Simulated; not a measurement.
# In2Ru3S2, r2SCAN: a self-consistent calculation at fixed positions

Program: an electronic-structure code (development build), plane waves with its own PAW datasets. The cell is a known structure type with other elements put in, then strained and with its atoms displaced. It was generated, and needn't be a real material.

## Input

Lengths are in Å, energies in eV and positions fractional. Keys for the starting density, mixing and convergence are left out.

```yaml
crystal:
  lattice:
    - [-0.000393, -3.070782, 4.392322]
    - [2.695821, -1.590517, -4.363491]
    - [2.942387, 1.526538, 4.318454]
  atoms:
    - { symbol: In, position: [0.023656, 0.976217, 0.94963] }
    - { symbol: Ru, position: [0.040802, 0.517767, 0.541737] }
    - { symbol: Ru, position: [0.485784, 0.004852, 0.507507] }
    - { symbol: Ru, position: [0.98826, 0.991785, 0.49835] }
    - { symbol: S, position: [0.709922, 0.271883, 0.825244] }
    - { symbol: S, position: [0.267133, 0.698777, 0.181149] }
    - { symbol: In, position: [0.527696, 0.476198, 0.505873] }
kpoints:
  mp_grid: { grid: [4, 4, 4], shift: [0.5, 0.5, 0.0] }
magnetization:
  spin_polarized: false
scf:
  occupations: { method: fermi_dirac }
  lower_state_search: "off"
hamiltonian:
  pseudopotentials: { kind: paw }
  xc: r2scan
basis:
  ecutwfc: 500
```

## Result

- Free energy: -30706.4287 eV per cell, -4386.6327 eV per atom (its zero depends on the PAW datasets)
- Energy extrapolated to zero smearing: -30706.3539 eV per cell
- Valence electrons: 86
- k-points at the start of the run: 32
- Spin: not polarised

Electrons near each atom are the smooth valence density's integral over a sphere (radii in Å: In 1.40, Ru 1.40, S 1.32). The spheres may overlap, only waves up to 11 Å⁻¹ are summed, and the values aren't ionic charges.

| Atom | Electrons |
|---|---|
| In 1 | 11.74 |
| Ru 2 | 16.14 |
| Ru 3 | 16.02 |
| Ru 4 | 15.76 |
| S 5 | 6.24 |
| S 6 | 5.99 |
| In 7 | 11.75 |

Long-wave Fourier components of the smooth valence density, as its integral over the cell times exp(-iG·r), in electrons:

| h k l | d, Å | Re | Im |
|---|---|---|---|
| 0 0 1 | 4.555 | -34.6 | 7.18 |
| 0 1 0 | 4.473 | 10.8 | 1.52 |
| 1 0 0 | 4.375 | 10.7 | -3.24 |
| 1 -1 1 | 4.359 | 11.7 | -0.81 |
| 1 -1 0 | 3.884 | -0.77 | -4.95 |
| 1 0 1 | 3.884 | 0.83 | 4.60 |
| 0 1 -1 | 3.766 | -0.82 | 0.48 |
| 0 1 1 | 2.819 | 7.29 | 1.14 |
| 1 0 -1 | 2.726 | 7.57 | -3.17 |
| 1 -1 2 | 2.718 | 9.65 | 4.95 |
| 1 1 0 | 2.690 | 9.47 | 4.31 |
| 1 -2 1 | 2.683 | 8.29 | -1.11 |
| 2 -1 1 | 2.680 | 6.35 | -11.9 |
| 1 -1 -1 | 2.382 | 3.92 | 0.34 |

This state isn't known to be the ground state.
